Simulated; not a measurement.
# La2O4V, HSE06: a self-consistent calculation at fixed positions

Program: an electronic-structure code (development build), plane waves with its own PAW datasets. The cell is a known structure type with other elements put in, at an estimated volume. It was generated, and needn't be a real material.

## Input

Lengths are in Å, energies in eV and positions fractional. Keys for the starting density, mixing and convergence are left out.

```yaml
crystal:
  lattice:
    - [0.0, 3.835272, 0.0]
    - [3.835272, 0.0, 0.0]
    - [1.917636, 1.917636, -6.121155]
  atoms:
    - { symbol: La, position: [0.356, 0.356, 0.288] }
    - { symbol: La, position: [0.644, 0.644, 0.712] }
    - { symbol: O, position: [0.5, 0.0, 0.0] }
    - { symbol: O, position: [0.0, 0.5, 0.0] }
    - { symbol: V, position: [0.0, 0.0, 0.0] }
    - { symbol: O, position: [0.166, 0.166, 0.668] }
    - { symbol: O, position: [0.834, 0.834, 0.332] }
kpoints:
  mp_grid: { grid: [3, 3, 2], shift: [0, 0, 0] }
magnetization:
  spin_polarized: false
scf:
  occupations: { method: fermi_dirac, width: 0.0146 }
hamiltonian:
  pseudopotentials: { kind: paw }
  xc: hse06
basis:
  ecutwfc: 420
```

## Result

The hybrid ran on the mesh above. Its free energy and density were then corrected to a 5×5×3 mesh, by adding the change that a PBE run showed between the two meshes.

- Free energy: -17698.9748 eV per cell, -2528.4250 eV per atom (its zero depends on the PAW datasets)
- Valence electrons: 59
- k-points at the start of the run: 8
- Spin: not polarised

Electrons near each atom are the smooth valence density's integral over a sphere (radii in Å: La 1.40, O 0.95, V 1.40). The spheres may overlap, only waves up to 11 Å⁻¹ are summed, and the values aren't ionic charges.

| Atom | Electrons |
|---|---|
| La 1 | 8.24 |
| La 2 | 8.24 |
| O 3 | 5.83 |
| O 4 | 5.83 |
| V 5 | 13.53 |
| O 6 | 5.72 |
| O 7 | 5.72 |

Long-wave Fourier components of the smooth valence density, as its integral over the cell times exp(-iG·r), in electrons:

| h k l | d, Å | Re | Im |
|---|---|---|---|
| 0 0 1 | 6.121 | 13.2 | 0.00 |
| 0 1 0 | 3.660 | 7.86 | 0.00 |
| 0 1 1 | 3.660 | 7.86 | 0.00 |
| 1 0 0 | 3.660 | 7.86 | 0.00 |
| 1 0 1 | 3.660 | 7.86 | 0.00 |
| 0 0 2 | 3.061 | 5.40 | 0.00 |
| 0 1 2 | 2.795 | 5.66 | 0.00 |
| 0 1 -1 | 2.795 | 5.65 | 0.00 |
| 1 0 2 | 2.795 | 5.66 | 0.00 |
| 1 0 -1 | 2.795 | 5.65 | 0.00 |
| 1 1 1 | 2.712 | 14.4 | 0.00 |
| 1 -1 0 | 2.712 | 14.4 | 0.00 |
| 1 1 0 | 2.479 | -5.86 | 0.00 |
| 1 1 2 | 2.479 | -5.87 | 0.00 |

This state isn't known to be the ground state.
